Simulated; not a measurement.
# SeNd, r2SCAN: a self-consistent calculation at fixed positions

Program: an electronic-structure code (development build), plane waves with its own PAW datasets. The cell is a known structure type with other elements put in, then strained and with its atoms displaced. It was generated, and needn't be a real material.

## Input

Lengths are in Å, energies in eV and positions fractional. Keys for the starting density, mixing and convergence are left out.

```yaml
crystal:
  lattice:
    - [-0.075316, 2.809304, 2.868903]
    - [2.868577, -0.141451, 2.935038]
    - [2.737315, 2.744178, -0.010189]
  atoms:
    - { symbol: Se, position: [0.505507, 0.512895, 0.491941] }
    - { symbol: Nd, position: [0.996596, 0.986442, 0.037223] }
kpoints:
  mp_grid: { grid: [5, 5, 6], shift: [0.5, 0.0, 0.0] }
magnetization:
  spin_polarized: false
scf:
  occupations: { method: fermi_dirac }
  lower_state_search: standard
hamiltonian:
  pseudopotentials: { kind: paw }
  xc: r2scan
basis:
  ecutwfc: 500
```

## Result

- Free energy: -12824.7400 eV per cell, -6412.3700 eV per atom (its zero depends on the PAW datasets)
- Energy extrapolated to zero smearing: -12824.5830 eV per cell
- Valence electrons: 30
- k-points at the start of the run: 76
- Spin: not polarised

Electrons near each atom are the smooth valence density's integral over a sphere (radii in Å: Se 1.40, Nd 1.40). The spheres may overlap, only waves up to 11 Å⁻¹ are summed, and the values aren't ionic charges.

| Atom | Electrons |
|---|---|
| Se 1 | 15.35 |
| Nd 2 | 11.66 |

Long-wave Fourier components of the smooth valence density, as the integral over the cell of the density times exp(-iG·r), in electrons:

| h k l | d, Å | Re | Im |
|---|---|---|---|
| 0 1 0 | 3.439 | -4.19 | 1.63 |
| 1 0 0 | 3.336 | -4.25 | 0.57 |
| 0 0 1 | 3.232 | -4.48 | -2.26 |
| 1 1 1 | 3.217 | -4.33 | -0.17 |
| 1 1 0 | 2.906 | 16.9 | -0.56 |
| 1 0 1 | 2.841 | 16.5 | -1.12 |
| 0 1 1 | 2.835 | 16.5 | -1.21 |
| 1 -1 0 | 2.083 | 11.6 | 0.15 |
| 0 1 -1 | 2.058 | 11.2 | 0.01 |
| 1 2 1 | 2.048 | 11.2 | -1.30 |
| 1 0 -1 | 2.011 | 10.9 | 0.14 |
| 2 1 1 | 2.006 | 10.9 | -1.11 |
| 1 1 2 | 1.938 | 10.3 | -1.13 |
| 1 2 0 | 1.778 | -4.49 | 1.76 |

This state isn't known to be the ground state. Spin polarisation was switched off, and a magnetic state may lie much lower.
